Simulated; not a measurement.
# O2H2ZrNi4Sn2Mn2, PBE: a self-consistent calculation at fixed positions

Program: an electronic-structure code (development build), plane waves with its own PAW datasets. The cell is a stack of two films. It was generated, and needn't be a real material.

## Input

Lengths are in Å, energies in eV and positions fractional. Keys for the starting density, mixing and convergence are left out.

```yaml
crystal:
  lattice:
    - [4.327573, 0.005142, 0.001781]
    - [-0.004423, -3.701299, 0.011365]
    - [0.003984, -0.02955, 9.659987]
  atoms:
    - { symbol: O, position: [0.581622, 0.628672, 0.147446] }
    - { symbol: O, position: [0.030895, 0.115196, 0.22768] }
    - { symbol: H, position: [0.391999, 0.621437, 0.142608] }
    - { symbol: H, position: [0.245203, 0.134506, 0.229524] }
    - { symbol: Zr, position: [0.800811, 0.134398, 0.035151] }
    - { symbol: Ni, position: [0.327564, 0.155874, 0.561036] }
    - { symbol: Ni, position: [0.817563, 0.639824, 0.890371] }
    - { symbol: Ni, position: [0.83051, 0.650421, 0.571116] }
    - { symbol: Ni, position: [0.329328, 0.182673, 0.892547] }
    - { symbol: Sn, position: [0.816422, 0.139075, 0.391269] }
    - { symbol: Sn, position: [0.31788, 0.679552, 0.712984] }
    - { symbol: Mn, position: [0.333781, 0.691035, 0.395383] }
    - { symbol: Mn, position: [0.839886, 0.146903, 0.72168] }
kpoints:
  mp_grid: { grid: [4, 5, 2], shift: [0.0, 0.0, 0.0] }
magnetization:
  spin_polarized: false
scf:
  occupations: { method: fermi_dirac }
  lower_state_search: "off"
hamiltonian:
  pseudopotentials: { kind: paw }
  xc: pbe
basis:
  ecutwfc: 420
```

## Result

- Free energy: -48549.4506 eV per cell, -3734.5731 eV per atom (its zero depends on the PAW datasets)
- Energy extrapolated to zero smearing: -48549.1669 eV per cell
- Valence electrons: 156
- k-points at the start of the run: 22
- Spin: not polarised

Electrons near each atom are the smooth valence density's integral over a sphere (radii in Å: O 0.95, H 0.66, Zr 1.40, Ni 1.38, Sn 1.40, Mn 1.40). The spheres may overlap, only waves up to 11 Å⁻¹ are summed, and the values aren't ionic charges.

| Atom | Electrons |
|---|---|
| O 1 | 5.97 |
| O 2 | 6.06 |
| H 3 | 1.54 |
| H 4 | 1.16 |
| Zr 5 | 10.40 |
| Ni 6 | 18.11 |
| Ni 7 | 18.06 |
| Ni 8 | 18.03 |
| Ni 9 | 17.80 |
| Sn 10 | 12.85 |
| Sn 11 | 12.77 |
| Mn 12 | 14.45 |
| Mn 13 | 14.79 |

Long-wave Fourier components of the smooth valence density, as its integral over the cell times exp(-iG·r), in electrons:

| h k l | d, Å | Re | Im |
|---|---|---|---|
| 0 0 1 | 9.660 | -16.2 | 31.5 |
| 0 0 2 | 4.830 | 12.4 | 10.3 |
| 1 0 0 | 4.328 | 2.04 | 8.40 |
| 1 0 1 | 3.951 | -0.59 | 12.3 |
| 1 0 -1 | 3.948 | 1.92 | 8.34 |
| 0 1 0 | 3.701 | 6.14 | -4.67 |
| 0 1 1 | 3.463 | 0.70 | -10.5 |
| 0 1 -1 | 3.449 | -3.18 | -4.58 |
| 1 0 2 | 3.224 | 0.32 | 0.72 |
| 1 0 -2 | 3.222 | -10.5 | 4.14 |
| 0 0 3 | 3.220 | -4.45 | 16.9 |
| 0 1 2 | 2.947 | -1.32 | -1.77 |
| 0 1 -2 | 2.929 | -2.15 | -0.56 |
| 1 -1 0 | 2.816 | 13.1 | -7.65 |

This state isn't known to be the ground state.
